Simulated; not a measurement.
# Hf6B6Ni4, LDA: a self-consistent calculation at fixed positions

Program: an electronic-structure code (development build), plane waves with its own PAW datasets. The cell is disordered. It was generated, and needn't be a real material.

## Input

Lengths are in Å, energies in eV and positions fractional. Keys for the starting density, mixing and convergence are left out.

```yaml
crystal:
  lattice:
    - [4.613577, 0.595148, 1.039231]
    - [-0.042747, 6.036534, 0.42814]
    - [-0.990135, 0.003401, 7.004389]
  atoms:
    - { symbol: Hf, position: [0.009829, 0.194036, 0.599572] }
    - { symbol: Hf, position: [0.979506, 0.748463, 0.695846] }
    - { symbol: B, position: [0.399273, 0.839503, 0.558292] }
    - { symbol: B, position: [0.481988, 0.985082, 0.747304] }
    - { symbol: B, position: [0.479279, 0.11344, 0.516959] }
    - { symbol: B, position: [0.709946, 0.237621, 0.354694] }
    - { symbol: B, position: [0.446128, 0.322451, 0.177708] }
    - { symbol: B, position: [0.675353, 0.658475, 0.935655] }
    - { symbol: Ni, position: [0.748677, 0.858722, 0.389464] }
    - { symbol: Ni, position: [0.633455, 0.469811, 0.729244] }
    - { symbol: Ni, position: [0.291318, 0.556951, 0.943156] }
    - { symbol: Ni, position: [0.449967, 0.74359, 0.160884] }
    - { symbol: Hf, position: [0.728844, 0.133305, 0.956393] }
    - { symbol: Hf, position: [0.917955, 0.524108, 0.203565] }
    - { symbol: Hf, position: [0.355612, 0.503395, 0.447511] }
    - { symbol: Hf, position: [0.127051, 0.073574, 0.227929] }
kpoints:
  mp_grid: { grid: [4, 3, 3], shift: [0.5, 0.5, 0.0] }
magnetization:
  spin_polarized: false
scf:
  occupations: { method: fermi_dirac, width: 0.0138 }
  lower_state_search: "off"
hamiltonian:
  pseudopotentials: { kind: paw }
  xc: lda
basis:
  ecutwfc: 420
```

## Result

- Free energy: -116848.9558 eV per cell, -7303.0597 eV per atom (its zero depends on the PAW datasets)
- Energy extrapolated to zero smearing: -116848.9531 eV per cell
- Valence electrons: 246
- k-points at the start of the run: 18
- Spin: not polarised

Electrons near each atom are the smooth valence density's integral over a sphere (radii in Å: Hf 1.40, B 1.15, Ni 1.38). The spheres may overlap, only waves up to 11 Å⁻¹ are summed, and the values aren't ionic charges.

| Atom | Electrons |
|---|---|
| Hf 1 | 24.54 |
| Hf 2 | 24.51 |
| B 3 | 3.30 |
| B 4 | 2.92 |
| B 5 | 3.41 |
| B 6 | 3.42 |
| B 7 | 3.10 |
| B 8 | 3.14 |
| Ni 9 | 18.33 |
| Ni 10 | 18.37 |
| Ni 11 | 18.25 |
| Ni 12 | 18.42 |
| Hf 13 | 24.31 |
| Hf 14 | 24.51 |
| Hf 15 | 24.74 |
| Hf 16 | 24.50 |

Long-wave Fourier components of the smooth valence density, as its integral over the cell times exp(-iG·r), in electrons:

| h k l | d, Å | Re | Im |
|---|---|---|---|
| 0 0 1 | 7.038 | -10.3 | -13.4 |
| 0 1 0 | 5.987 | -20.8 | 8.17 |
| 1 0 0 | 4.712 | 21.2 | 9.92 |
| 0 1 1 | 4.705 | 7.56 | -7.68 |
| 0 1 -1 | 4.428 | -6.43 | 6.56 |
| 1 0 1 | 4.052 | -31.6 | 10.9 |
| 1 1 0 | 3.957 | 28.2 | 3.40 |
| 1 0 -1 | 3.792 | 1.72 | 4.18 |
| 1 1 1 | 3.608 | -19.0 | 27.5 |
| 0 0 2 | 3.519 | -17.7 | -17.2 |
| 1 -1 0 | 3.492 | 18.8 | 29.4 |
| 1 1 -1 | 3.309 | 37.6 | -23.0 |
| 1 -1 1 | 3.150 | -24.6 | -3.30 |
| 0 1 2 | 3.119 | 2.29 | -22.5 |

This state isn't known to be the ground state.
